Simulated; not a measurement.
# Tm2O2Br2, PBE +U with spin-orbit coupling: a self-consistent calculation at fixed positions

Program: an electronic-structure code (development build), plane waves with its own PAW datasets. The cell is a known structure type with other elements put in, at an estimated volume. It was generated, and needn't be a real material.

## Input

Lengths are in Å, energies in eV and positions fractional. Keys for the starting density, mixing and convergence are left out.

```yaml
crystal:
  lattice:
    - [3.997328, 0.0, 0.0]
    - [0.0, 3.997328, 0.0]
    - [0.0, 0.0, 7.524558]
  atoms:
    - { symbol: Tm, position: [0.0, 0.5, 0.16], spin: 2, spin_axis: [0.0, 0.0, 1.0] }
    - { symbol: Tm, position: [0.5, 0.0, 0.84], spin: -2, spin_axis: [0.0, 0.0, 1.0] }
    - { symbol: O, position: [0.0, 0.0, 0.0] }
    - { symbol: O, position: [0.5, 0.5, 0.0] }
    - { symbol: Br, position: [0.0, 0.5, 0.64] }
    - { symbol: Br, position: [0.5, 0.0, 0.36] }
kpoints:
  mp_grid: { grid: [5, 5, 3], shift: [0.5, 0.5, 0.5] }
magnetization:
  noncollinear: true
  spin_orbit: true
scf:
  occupations: { method: fermi_dirac, width: 0.0294 }
hamiltonian:
  pseudopotentials: { kind: paw_fr }
  xc: pbe
  hubbard:
    projectors: all-electron-ortho-atomic
    sites: [{ species: Tm, l: f, u_eff: 4.19 }]
basis:
  ecutwfc: 420
```

## Result

- Free energy: -32564.7884 eV per cell, -5427.4647 eV per atom (its zero depends on the PAW datasets)
- Energy extrapolated to zero smearing: -32564.7884 eV per cell
- Valence electrons: 72
- k-points at the start of the run: 75 (the crystal's symmetry wasn't imposed)
- Spin: spinor wavefunctions
- Total spin moment of the cell: about (1.3, 1.4, 0.0) μB

Electrons near each atom are the smooth valence density's integral over a sphere (radii in Å: Tm 1.40, O 0.95, Br 1.40). The spheres may overlap, only waves up to 11 Å⁻¹ are summed, and the values aren't ionic charges. The spin moments are the program's own, under a smooth weight round each atom that overlaps its neighbours', so an atom can show some of a neighbour's spin and they needn't add up to the total.

| Atom | Electrons | Spin moment (x, y, z), μB |
|---|---|---|
| Tm 1 | 20.61 | 0.64, 0.65, 1.08 |
| Tm 2 | 20.61 | 0.64, 0.65, -1.08 |
| O 3 | 5.67 | 0.02, 0.02, 0.00 |
| O 4 | 5.67 | 0.02, 0.02, 0.00 |
| Br 5 | 6.11 | 0.00, 0.00, 0.00 |
| Br 6 | 6.11 | 0.00, 0.00, 0.00 |

Eigenvalues of the Hubbard occupation matrices (spin and orbital together):

- Tm 1 4f: 0.03 0.05 1.00 1.00 1.00 1.00 1.00 1.00 1.00 1.00 1.00 1.00 1.00 1.00
- Tm 2 4f: 0.03 0.05 1.00 1.00 1.00 1.00 1.00 1.00 1.00 1.00 1.00 1.00 1.00 1.00

Long-wave Fourier components of the smooth valence density, as its integral over the cell times exp(-iG·r), in electrons:

| h k l | d, Å | Re | Im |
|---|---|---|---|
| 0 0 1 | 7.525 | 26.5 | 0.00 |
| 0 0 2 | 3.762 | -5.98 | 0.00 |
| 0 1 1 | 3.530 | 0.00 | 22.8 |
| 0 1 -1 | 3.530 | 0.00 | -22.8 |
| 1 0 1 | 3.530 | 0.00 | -22.8 |
| 1 0 -1 | 3.530 | 0.00 | 22.8 |
| 1 1 0 | 2.826 | -26.3 | 0.01 |
| 1 -1 0 | 2.826 | -26.3 | 0.00 |
| 0 1 2 | 2.740 | 0.00 | 31.4 |
| 0 1 -2 | 2.740 | 0.00 | -31.4 |
| 1 0 2 | 2.740 | 0.00 | -31.4 |
| 1 0 -2 | 2.740 | 0.00 | 31.4 |
| 1 1 1 | 2.646 | -4.35 | 0.01 |
| 1 1 -1 | 2.646 | -4.35 | 0.01 |

This state isn't known to be the ground state. An open f shell has many self-consistent states, and a run often ends in a higher one.
